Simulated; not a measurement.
# BN2, PBE: a self-consistent calculation at fixed positions

Program: an electronic-structure code (development build), plane waves with its own PAW datasets. The system is an isolated atom, molecule or cluster in a periodic box.

## Input

Lengths are in Å, energies in eV and positions fractional. Keys for the starting density, mixing and convergence are left out.

```yaml
crystal:
  lattice:
    - [14.638747, 0.0, 0.0]
    - [0.0, 14.638747, 0.0]
    - [0.0, 0.0, 14.638747]
  atoms:
    - { symbol: B, position: [0.5, 0.5, 0.5] }
    - { symbol: "N", position: [0.409523587, 0.5, 0.5] }
    - { symbol: "N", position: [0.590476413, 0.5, 0.5] }
kpoints:
  mp_grid: { grid: [1, 1, 1], shift: [0.0, 0.0, 0.0] }
magnetization:
  spin_polarized: true
scf:
  occupations: { method: fermi_dirac }
hamiltonian:
  pseudopotentials: { kind: paw }
  xc: pbe
basis:
  ecutwfc: 420
```

## Result

- Free energy: -917.5569 eV per cell, -305.8523 eV per atom (its zero depends on the PAW datasets)
- Energy extrapolated to zero smearing: -917.4875 eV per cell
- Valence electrons: 13
- k-points at the start of the run: 1
- Spin: collinear
- Total spin moment of the cell: about 1.0 μB

Electrons near each atom are the smooth valence density's integral over a sphere (radii in Å: B 1.15, N 1.02). The spheres may overlap, only waves up to 11 Å⁻¹ are summed, and the values aren't ionic charges. The spin moments are the program's own, from other spheres that don't overlap.

| Atom | Electrons | Spin moment, μB |
|---|---|---|
| B 1 | 4.42 | -0.02 |
| N 2 | 4.65 | 0.24 |
| N 3 | 4.65 | 0.24 |

Long-wave Fourier components of the smooth valence density, as its integral over the cell times exp(-iG·r), in electrons:

| h k l | d, Å | Re | Im |
|---|---|---|---|
| 0 0 1 | 14.639 | -12.7 | 0.00 |
| 0 1 0 | 14.639 | -12.7 | 0.00 |
| 1 0 0 | 14.639 | -11.1 | 0.00 |
| 0 1 1 | 10.351 | 12.4 | 0.00 |
| 0 1 -1 | 10.351 | 12.4 | 0.00 |
| 1 0 1 | 10.351 | 10.8 | 0.00 |
| 1 0 -1 | 10.351 | 10.8 | 0.00 |
| 1 1 0 | 10.351 | 10.8 | 0.00 |
| 1 -1 0 | 10.351 | 10.8 | 0.00 |
| 1 1 1 | 8.452 | -10.6 | 0.00 |
| 1 1 -1 | 8.452 | -10.6 | 0.00 |
| 1 -1 1 | 8.452 | -10.6 | 0.00 |
| 1 -1 -1 | 8.452 | -10.6 | 0.00 |
| 0 0 2 | 7.319 | 11.9 | 0.00 |

This state isn't known to be the ground state.
